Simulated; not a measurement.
# Ni4Dy4, PBE: a self-consistent calculation at fixed positions

Program: an electronic-structure code (development build), plane waves with its own PAW datasets. The cell matches entry 1524413 of the Crystallography Open Database, at 0.974 times its volume per atom.

## Input

Lengths are in Å, energies in eV and positions fractional. Keys for the starting density, mixing and convergence are left out.

```yaml
crystal:
  lattice:
    - [6.96789663, 0.0, 0.0]
    - [0.0, 4.13316201, 0.0]
    - [0.0, 0.0, 5.39194277]
  atoms:
    - { symbol: Ni, position: [0.037, 0.25, 0.615] }
    - { symbol: Ni, position: [0.463, 0.75, 0.115] }
    - { symbol: Ni, position: [0.537, 0.25, 0.885] }
    - { symbol: Ni, position: [0.963, 0.75, 0.385] }
    - { symbol: Dy, position: [0.181, 0.25, 0.128] }
    - { symbol: Dy, position: [0.319, 0.75, 0.628] }
    - { symbol: Dy, position: [0.681, 0.25, 0.372] }
    - { symbol: Dy, position: [0.819, 0.75, 0.872] }
kpoints:
  mp_grid: { grid: [3, 4, 4], shift: [0.0, 0.0, 0.5] }
magnetization:
  spin_polarized: true
scf:
  occupations: { method: fermi_dirac, width: 0.0234 }
hamiltonian:
  pseudopotentials: { kind: paw }
  xc: pbe
basis:
  ecutwfc: 420
```

## Result

- Free energy: -65783.0048 eV per cell, -8222.8756 eV per atom (its zero depends on the PAW datasets)
- Energy extrapolated to zero smearing: -65782.9693 eV per cell
- Valence electrons: 152
- k-points at the start of the run: 12
- Spin: collinear
- Total spin moment of the cell: about 19.1 μB

Electrons near each atom are the smooth valence density's integral over a sphere (radii in Å: Ni 1.38, Dy 1.40). The spheres may overlap, only waves up to 11 Å⁻¹ are summed, and the values aren't ionic charges. The spin moments are the program's own, from other spheres that don't overlap.

| Atom | Electrons | Spin moment, μB |
|---|---|---|
| Ni 1 | 17.73 | 0.03 |
| Ni 2 | 17.73 | 0.03 |
| Ni 3 | 17.73 | 0.03 |
| Ni 4 | 17.73 | 0.03 |
| Dy 5 | 17.89 | 4.69 |
| Dy 6 | 17.89 | 4.69 |
| Dy 7 | 17.89 | 4.69 |
| Dy 8 | 17.89 | 4.69 |

Long-wave Fourier components of the smooth valence density, as its integral over the cell times exp(-iG·r), in electrons:

| h k l | d, Å | Re | Im |
|---|---|---|---|
| 1 0 1 | 4.264 | -27.5 | 0.00 |
| 1 0 -1 | 4.264 | -27.5 | 0.00 |
| 2 0 0 | 3.484 | 16.2 | 0.00 |
| 0 1 1 | 3.280 | -0.89 | 0.00 |
| 0 1 -1 | 3.280 | 0.89 | 0.00 |
| 1 1 1 | 2.968 | -22.1 | 0.00 |
| 1 1 -1 | 2.968 | -22.1 | 0.00 |
| 1 -1 1 | 2.968 | 22.1 | 0.00 |
| 1 -1 -1 | 2.968 | 22.1 | 0.00 |
| 2 0 1 | 2.926 | -11.1 | 0.00 |
| 2 0 -1 | 2.926 | 11.1 | 0.00 |
| 0 0 2 | 2.696 | 4.55 | 0.00 |
| 2 1 0 | 2.664 | -58.0 | 0.00 |
| 2 -1 0 | 2.664 | 58.0 | 0.00 |

This state isn't known to be the ground state. An open f shell has many self-consistent states, and a run often ends in a higher one.
